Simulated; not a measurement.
# O7Zn2V2, a composed functional +U: a self-consistent calculation at fixed positions

Program: an electronic-structure code (development build), plane waves with its own PAW datasets. The cell is strained, with displaced atoms. It was generated, and needn't be a real material.

## Input

Lengths are in Å, energies in eV and positions fractional. Keys for the starting density, mixing and convergence are left out.

```yaml
crystal:
  lattice:
    - [3.34559615, 4.06045988, 0.01213186]
    - [3.44572772, -4.14271124, -0.05152078]
    - [1.57290289, -0.05476456, -4.70455074]
  atoms:
    - { symbol: O, position: [0.40989752, 0.4143192, 0.77853467] }
    - { symbol: O, position: [0.60529992, 0.58295812, 0.19103275] }
    - { symbol: O, position: [0.36368621, 0.05677668, 0.2844416] }
    - { symbol: O, position: [0.92710914, 0.62304175, 0.70483048] }
    - { symbol: O, position: [0.63327078, 0.94054895, 0.70942099] }
    - { symbol: O, position: [0.05730536, 0.37996498, 0.3022839] }
    - { symbol: Zn, position: [0.31143179, 0.6804058, 0.50034615] }
    - { symbol: Zn, position: [0.68125738, 0.32055352, 0.50245445] }
    - { symbol: V, position: [0.21805078, 0.220482, 0.09465293], spin: 2.0 }
    - { symbol: V, position: [0.78116951, 0.76755146, 0.898771], spin: 2.0 }
    - { symbol: O, position: [0.99639157, 0.99766395, 0.9953424] }
kpoints:
  mp_grid: { grid: [4, 4, 4], shift: [0.0, 0.0, 0.0] }
magnetization:
  spin_polarized: true
scf:
  occupations: { method: methfessel_paxton, width: 0.0166 }
hamiltonian:
  pseudopotentials: { kind: paw }
  xc: { exchange: r2scan, correlation: pbesol }
  hubbard:
    projectors: all-electron-ortho-atomic
    sites: [{ species: V, l: d, u_eff: 1.62 }]
basis:
  ecutwfc: 500
```

## Result

- Free energy: -16493.1733 eV per cell, -1499.3794 eV per atom (its zero depends on the PAW datasets)
- Energy extrapolated to zero smearing: -16493.1733 eV per cell
- Valence electrons: 92
- k-points at the start of the run: 36
- Spin: collinear, with every site's spin moment under 0.01 μB

Electrons near each atom are the smooth valence density's integral over a sphere (radii in Å: O 0.95, Zn 1.40, V 1.40). The spheres may overlap, only waves up to 11 Å⁻¹ are summed, and the values aren't ionic charges.

| Atom | Electrons |
|---|---|
| O 1 | 5.87 |
| O 2 | 5.98 |
| O 3 | 5.93 |
| O 4 | 5.97 |
| O 5 | 5.90 |
| O 6 | 5.81 |
| Zn 7 | 11.37 |
| Zn 8 | 11.54 |
| V 9 | 15.51 |
| V 10 | 16.53 |
| O 11 | 5.89 |

Long-wave Fourier components of the smooth valence density, as the integral over the cell of the density times exp(-iG·r), in electrons:

| h k l | d, Å | Re | Im |
|---|---|---|---|
| 0 1 0 | 5.104 | -7.25 | 0.31 |
| 1 0 0 | 5.015 | -4.57 | 0.86 |
| 0 0 1 | 4.695 | -0.62 | 1.03 |
| 1 -1 0 | 4.100 | 14.7 | -1.74 |
| 0 1 1 | 4.029 | -3.10 | -0.03 |
| 1 0 1 | 3.936 | -4.45 | -0.03 |
| 1 1 0 | 3.214 | -7.33 | -0.76 |
| 1 1 1 | 3.171 | -38.6 | -1.42 |
| 1 -1 -1 | 3.112 | 34.2 | -1.69 |
| 1 0 -1 | 3.076 | 25.4 | 1.03 |
| 0 1 -1 | 3.073 | 25.7 | 0.84 |
| 1 -1 1 | 3.065 | 32.9 | 0.40 |
| 0 2 0 | 2.552 | -9.28 | -0.69 |
| 0 2 1 | 2.543 | -4.52 | -2.42 |

This state isn't known to be the ground state.
